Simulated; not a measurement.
# RbCu2Se2, PBE +U with spin-orbit coupling: a self-consistent calculation at fixed positions

Program: an electronic-structure code (development build), plane waves with its own PAW datasets. The cell is a known structure type with other elements put in, then strained and with its atoms displaced. It was generated, and needn't be a real material.

## Input

Lengths are in Å, energies in eV and positions fractional. Keys for the starting density, mixing and convergence are left out.

```yaml
crystal:
  lattice:
    - [-2.812676, 3.108289, -0.00522]
    - [2.945297, 0.119433, 6.962095]
    - [2.830894, 3.126417, 0.097152]
  atoms:
    - { symbol: Rb, position: [0.512817, 0.0062, 0.493317] }
    - { symbol: Cu, position: [0.260244, 0.498271, 0.259191], spin: 1, spin_axis: [0.67103, 0.74108, 0.02303] }
    - { symbol: Cu, position: [0.754312, 0.500553, 0.75697], spin: 1, spin_axis: [0.67103, 0.74108, 0.02303] }
    - { symbol: Se, position: [0.113118, 0.283349, 0.864523] }
    - { symbol: Se, position: [0.847135, 0.702141, 0.138186] }
kpoints:
  mp_grid: { grid: [5, 3, 5], shift: [0.5, 0.0, 0.5] }
magnetization:
  noncollinear: true
  spin_orbit: true
scf:
  occupations: { method: fermi_dirac }
hamiltonian:
  pseudopotentials: { kind: paw_fr }
  xc: pbe
  hubbard:
    projectors: all-electron-ortho-atomic
    sites: [{ species: Cu, l: d, u_eff: 4.65 }]
basis:
  ecutwfc: 420
```

## Result

- Free energy: -27458.9918 eV per cell, -5491.7984 eV per atom (its zero depends on the PAW datasets)
- Energy extrapolated to zero smearing: -27458.9372 eV per cell
- Valence electrons: 79
- k-points at the start of the run: 75
- Spin: spinor wavefunctions, with every site's spin moment under 0.01 μB

Electrons near each atom are the smooth valence density's integral over a sphere (radii in Å: Rb 1.40, Cu 1.40, Se 1.40). The spheres may overlap, only waves up to 11 Å⁻¹ are summed, and the values aren't ionic charges.

| Atom | Electrons |
|---|---|
| Rb 1 | 7.46 |
| Cu 2 | 18.45 |
| Cu 3 | 18.45 |
| Se 4 | 15.01 |
| Se 5 | 15.03 |

Eigenvalues of the Hubbard occupation matrices (spin and orbital together):

- Cu 2 3d: 0.97 0.97 0.98 0.98 0.98 0.98 0.99 0.99 0.99 0.99
- Cu 3 3d: 0.97 0.97 0.98 0.98 0.98 0.98 0.99 0.99 0.99 0.99

Long-wave Fourier components of the smooth valence density, as its integral over the cell times exp(-iG·r), in electrons:

| h k l | d, Å | Re | Im |
|---|---|---|---|
| 0 1 0 | 6.905 | -35.8 | -0.77 |
| 0 1 1 | 4.066 | 8.90 | 0.52 |
| 1 -1 0 | 4.000 | 9.17 | 1.31 |
| 1 0 0 | 3.986 | 10.8 | 2.60 |
| 0 0 1 | 3.961 | 10.8 | -0.35 |
| 0 2 0 | 3.453 | 15.1 | -2.04 |
| 0 2 1 | 3.175 | -25.3 | -1.59 |
| 1 0 1 | 3.116 | -2.95 | 5.30 |
| 1 -2 0 | 3.100 | -26.3 | -0.64 |
| 1 1 0 | 3.082 | -23.2 | -2.83 |
| 0 1 -1 | 3.030 | -23.3 | -0.70 |
| 1 1 1 | 2.873 | 27.7 | -3.74 |
| 1 -1 -1 | 2.820 | -3.92 | 1.47 |
| 1 -1 1 | 2.808 | 26.3 | -3.24 |

This state isn't known to be the ground state.
